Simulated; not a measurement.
# Y2Sb2Ni2, HSE06: a self-consistent calculation at fixed positions

Program: an electronic-structure code (development build), plane waves with its own PAW datasets. The cell is strained, with displaced atoms. It was generated, and needn't be a real material.

## Input

Lengths are in Å, energies in eV and positions fractional. Keys for the starting density, mixing and convergence are left out.

```yaml
crystal:
  lattice:
    - [-3.305448, 6.43936, 3.217043]
    - [3.154465, -0.074332, 3.214724]
    - [3.118706, 3.145596, -0.038573]
  atoms:
    - { symbol: "Y", position: [0.24968, 0.754096, 0.505252] }
    - { symbol: "Y", position: [0.750722, 0.263863, 0.482888] }
    - { symbol: Sb, position: [0.003615, 0.010242, 0.00167] }
    - { symbol: Sb, position: [0.497716, 0.501382, 0.014697] }
    - { symbol: Ni, position: [0.135728, 0.373665, 0.244898] }
    - { symbol: Ni, position: [0.623529, 0.867382, 0.259476] }
kpoints:
  mp_grid: { grid: [2, 3, 3], shift: [0, 0, 0] }
magnetization:
  spin_polarized: false
scf:
  occupations: { method: gaussian, width: 0.0414 }
hamiltonian:
  pseudopotentials: { kind: paw }
  xc: hse06
basis:
  ecutwfc: 420
```

## Result

The hybrid ran on the mesh above. Its free energy and density were then corrected to a 3×5×5 mesh, by adding the change that a PBE run showed between the two meshes.

- Free energy: -32361.2511 eV per cell, -5393.5419 eV per atom (its zero depends on the PAW datasets)
- Valence electrons: 88
- k-points at the start of the run: 10
- Spin: not polarised

Electrons near each atom are the smooth valence density's integral over a sphere (radii in Å: Y 1.40, Sb 1.40, Ni 1.38). The spheres may overlap, only waves up to 11 Å⁻¹ are summed, and the values aren't ionic charges.

| Atom | Electrons |
|---|---|
| Y 1 | 8.93 |
| Y 2 | 8.88 |
| Sb 3 | 13.22 |
| Sb 4 | 13.24 |
| Ni 5 | 17.78 |
| Ni 6 | 17.76 |

Long-wave Fourier components of the smooth valence density, as the integral over the cell of the density times exp(-iG·r), in electrons:

| h k l | d, Å | Re | Im |
|---|---|---|---|
| 1 0 0 | 7.485 | -0.90 | -1.41 |
| 0 1 0 | 3.902 | -0.87 | -0.15 |
| 1 0 1 | 3.840 | 1.09 | 0.35 |
| 0 1 1 | 3.783 | -1.05 | -0.30 |
| 2 0 0 | 3.743 | 6.13 | -30.1 |
| 1 -1 0 | 3.740 | 9.66 | 30.0 |
| 0 0 1 | 3.684 | 7.44 | -31.5 |
| 1 1 1 | 3.626 | 8.19 | 28.2 |
| 1 1 0 | 3.234 | 1.82 | -1.38 |
| 2 0 1 | 3.200 | 1.69 | 1.31 |
| 1 -1 -1 | 3.173 | 1.52 | 2.98 |
| 2 -1 0 | 2.975 | 1.27 | -1.32 |
| 1 0 -1 | 2.946 | 0.89 | -2.66 |
| 2 1 1 | 2.911 | 1.23 | -1.41 |

This state isn't known to be the ground state. Spin polarisation was switched off, and a magnetic state may lie much lower.
